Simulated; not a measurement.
# Cd2Cr2Te2, a composed functional: a self-consistent calculation at fixed positions

Program: an electronic-structure code (development build), plane waves with its own PAW datasets. The cell is a known structure type with other elements put in, at an estimated volume. It was generated, and needn't be a real material.

## Input

Lengths are in Å, energies in eV and positions fractional. Keys for the starting density, mixing and convergence are left out.

```yaml
crystal:
  lattice:
    - [5.486972, 0.0, 0.0]
    - [0.0, 4.706022, 0.0]
    - [0.0, 0.0, 6.335947]
  atoms:
    - { symbol: Cd, position: [0.25, 0.5, 0.7107] }
    - { symbol: Cd, position: [0.75, 0.5, 0.2893] }
    - { symbol: Cr, position: [0.0, 0.0, 0.0], spin: 3.0 }
    - { symbol: Cr, position: [0.5, 0.0, 0.0], spin: 3.0 }
    - { symbol: Te, position: [0.25, 0.0, 0.2907] }
    - { symbol: Te, position: [0.75, 0.0, 0.7093] }
kpoints:
  mp_grid: { grid: [2, 2, 2], shift: [0, 0, 0] }
magnetization:
  spin_polarized: true
scf:
  occupations: { method: fermi_dirac }
hamiltonian:
  pseudopotentials: { kind: paw }
  xc:
    exchange: pbe
    correlation: pbe
    exx: { coeff: 0.441, omega: 0.241 }
basis:
  ecutwfc: 420
```

## Result

The hybrid ran on the mesh above. Its free energy and density were then corrected to a 4×4×3 mesh, by adding the change that a PBE run showed between the two meshes.

- Free energy: -37247.5057 eV per cell, -6207.9176 eV per atom (its zero depends on the PAW datasets)
- Valence electrons: 100
- k-points at the start of the run: 8
- Spin: collinear
- Total spin moment of the cell: about 8.5 μB

Electrons near each atom are the smooth valence density's integral over a sphere (radii in Å: Cd 1.40, Cr 1.40, Te 1.40). The spheres may overlap, only waves up to 11 Å⁻¹ are summed, and the values aren't ionic charges. The spin moments are the program's own, from other spheres that don't overlap.

| Atom | Electrons | Spin moment, μB |
|---|---|---|
| Cd 1 | 18.51 | -0.09 |
| Cd 2 | 18.51 | -0.09 |
| Cr 3 | 13.61 | 3.50 |
| Cr 4 | 13.61 | 3.50 |
| Te 5 | 14.48 | -0.08 |
| Te 6 | 14.48 | -0.08 |

Long-wave Fourier components of the smooth valence density, as its integral over the cell times exp(-iG·r), in electrons:

| h k l | d, Å | Re | Im |
|---|---|---|---|
| 0 0 1 | 6.336 | 9.33 | 0.00 |
| 0 1 0 | 4.706 | 15.3 | 0.00 |
| 1 0 1 | 4.148 | 7.84 | 0.00 |
| 1 0 -1 | 4.148 | -7.84 | 0.00 |
| 0 1 1 | 3.778 | 23.1 | 0.00 |
| 0 1 -1 | 3.778 | 23.1 | 0.00 |
| 0 0 2 | 3.168 | -22.4 | 0.00 |
| 1 1 1 | 3.112 | -45.6 | 0.00 |
| 1 1 -1 | 3.112 | 45.6 | 0.00 |
| 1 -1 1 | 3.112 | -45.6 | 0.00 |
| 1 -1 -1 | 3.112 | 45.6 | 0.00 |
| 1 0 2 | 2.744 | -3.70 | 0.00 |
| 1 0 -2 | 2.744 | 3.70 | 0.00 |
| 2 0 0 | 2.744 | -24.9 | 0.00 |

This state isn't known to be the ground state.
